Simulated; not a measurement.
# Na4Mg2Pb2, ωPBEh: a self-consistent calculation at fixed positions

Program: an electronic-structure code (development build), plane waves with its own PAW datasets. The cell is strained, with displaced atoms. It was generated, and needn't be a real material.

## Input

Lengths are in Å, energies in eV and positions fractional. Keys for the starting density, mixing and convergence are left out.

```yaml
crystal:
  lattice:
    - [5.176157, 0.001717, 0.036623]
    - [-2.586591, 4.382289, -0.062619]
    - [0.072895, -0.101832, 10.134154]
  atoms:
    - { symbol: Na, position: [0.329847, 0.64351, 0.56373] }
    - { symbol: Na, position: [0.641386, 0.360066, 0.092566] }
    - { symbol: Na, position: [0.295298, 0.680138, 0.95445] }
    - { symbol: Na, position: [0.698254, 0.27482, 0.416874] }
    - { symbol: Mg, position: [0.917932, 0.97302, 0.265458] }
    - { symbol: Mg, position: [0.995045, 0.949604, 0.746322] }
    - { symbol: Pb, position: [0.296318, 0.674061, 0.276056] }
    - { symbol: Pb, position: [0.60049, 0.199988, 0.711647] }
kpoints:
  mp_grid: { grid: [3, 3, 1], shift: [0, 0, 0] }
magnetization:
  spin_polarized: false
scf:
  occupations: { method: fermi_dirac }
hamiltonian:
  pseudopotentials: { kind: paw }
  xc: wpbeh
basis:
  ecutwfc: 420
```

## Result

The hybrid ran on the mesh above. Its free energy and density were then corrected to a 4×4×2 mesh, by adding the change that a PBE run showed between the two meshes.

- Free energy: -33593.4558 eV per cell, -4199.1820 eV per atom (its zero depends on the PAW datasets)
- Valence electrons: 84
- k-points at the start of the run: 5
- Spin: not polarised

Electrons near each atom are the smooth valence density's integral over a sphere (radii in Å: Na 1.40, Mg 1.40, Pb 1.40). The spheres may overlap, only waves up to 11 Å⁻¹ are summed, and the values aren't ionic charges.

| Atom | Electrons |
|---|---|
| Na 1 | 8.34 |
| Na 2 | 8.23 |
| Na 3 | 8.23 |
| Na 4 | 8.37 |
| Mg 5 | 8.85 |
| Mg 6 | 8.82 |
| Pb 7 | 12.19 |
| Pb 8 | 12.15 |

Long-wave Fourier components of the smooth valence density, as its integral over the cell times exp(-iG·r), in electrons:

| h k l | d, Å | Re | Im |
|---|---|---|---|
| 0 0 1 | 10.132 | -6.42 | -3.36 |
| 0 0 2 | 5.066 | -18.3 | -2.14 |
| 1 0 0 | 4.458 | -9.08 | -0.43 |
| 1 -1 0 | 4.455 | -17.2 | 2.69 |
| 0 1 0 | 4.383 | 0.36 | 2.76 |
| 1 -1 1 | 4.112 | 11.6 | -3.81 |
| 1 0 1 | 4.084 | 0.77 | -4.44 |
| 1 0 -1 | 4.078 | 1.05 | -0.24 |
| 0 1 -1 | 4.052 | -8.22 | -4.36 |
| 1 -1 -1 | 4.045 | -3.59 | -5.39 |
| 0 1 1 | 3.993 | 2.78 | 10.7 |
| 1 -1 2 | 3.383 | -18.2 | -0.33 |
| 0 0 3 | 3.377 | 12.9 | -1.21 |
| 1 0 2 | 3.350 | -9.60 | 1.68 |

This state isn't known to be the ground state.
